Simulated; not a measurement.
# Ba2Mg2F8, PBE: a self-consistent calculation at fixed positions

Program: an electronic-structure code (development build), plane waves with its own PAW datasets. The cell matches entry 2104453 of the Crystallography Open Database, at 0.978 times its volume per atom.

## Input

Lengths are in Å, energies in eV and positions fractional. Keys for the starting density, mixing and convergence are left out.

```yaml
crystal:
  lattice:
    - [4.090293, 0.0, 0.0]
    - [2.045146, -7.190012, 0.0]
    - [0.0, 0.0, -5.77163]
  atoms:
    - { symbol: Ba, position: [0.85167, 0.29666, 0.4627] }
    - { symbol: Ba, position: [0.14833, 0.70334, 0.9627] }
    - { symbol: Mg, position: [0.41436, 0.17128, 0.0] }
    - { symbol: Mg, position: [0.58564, 0.82872, 0.5] }
    - { symbol: F, position: [0.30405, 0.3919, 0.195] }
    - { symbol: F, position: [0.69595, 0.6081, 0.695] }
    - { symbol: F, position: [0.33456, 0.33088, 0.7332] }
    - { symbol: F, position: [0.66544, 0.66912, 0.2332] }
    - { symbol: F, position: [0.47498, 0.05004, 0.31] }
    - { symbol: F, position: [0.52502, 0.94996, 0.81] }
    - { symbol: F, position: [0.9213, 0.1574, 0.0083] }
    - { symbol: F, position: [0.0787, 0.8426, 0.5083] }
kpoints:
  mp_grid: { grid: [5, 3, 3], shift: [0.0, 0.0, 0.5] }
magnetization:
  spin_polarized: false
scf:
  occupations: { method: fermi_dirac }
  lower_state_search: "off"
hamiltonian:
  pseudopotentials: { kind: paw }
  xc: pbe
basis:
  ecutwfc: 420
```

## Result

- Free energy: -22235.6735 eV per cell, -1852.9728 eV per atom (its zero depends on the PAW datasets)
- Energy extrapolated to zero smearing: -22235.6735 eV per cell
- Valence electrons: 96
- k-points at the start of the run: 16
- Spin: not polarised

Electrons near each atom are the smooth valence density's integral over a sphere (radii in Å: Ba 1.40, Mg 1.40, F 0.96). The spheres may overlap, only waves up to 11 Å⁻¹ are summed, and the values aren't ionic charges.

| Atom | Electrons |
|---|---|
| Ba 1 | 7.37 |
| Ba 2 | 7.37 |
| Mg 3 | 10.06 |
| Mg 4 | 10.06 |
| F 5 | 6.76 |
| F 6 | 6.76 |
| F 7 | 6.75 |
| F 8 | 6.75 |
| F 9 | 6.77 |
| F 10 | 6.77 |
| F 11 | 6.74 |
| F 12 | 6.74 |

Long-wave Fourier components of the smooth valence density, as its integral over the cell times exp(-iG·r), in electrons:

| h k l | d, Å | Re | Im |
|---|---|---|---|
| 0 1 0 | 7.190 | 7.21 | 0.00 |
| 0 1 1 | 4.501 | -3.31 | -14.2 |
| 0 1 -1 | 4.501 | 3.31 | -14.2 |
| 1 1 0 | 3.934 | -19.0 | 0.00 |
| 1 0 0 | 3.934 | -19.0 | 0.00 |
| 0 2 0 | 3.595 | -14.9 | 0.00 |
| 1 1 1 | 3.251 | 0.25 | 10.2 |
| 1 1 -1 | 3.251 | -0.25 | 10.2 |
| 1 0 1 | 3.251 | -0.25 | -10.2 |
| 1 0 -1 | 3.251 | 0.25 | -10.2 |
| 1 2 0 | 3.111 | 5.55 | 0.00 |
| 1 -1 0 | 3.111 | 5.55 | 0.00 |
| 0 2 1 | 3.051 | -4.94 | -20.9 |
| 0 2 -1 | 3.051 | 4.94 | -20.9 |

This state isn't known to be the ground state.
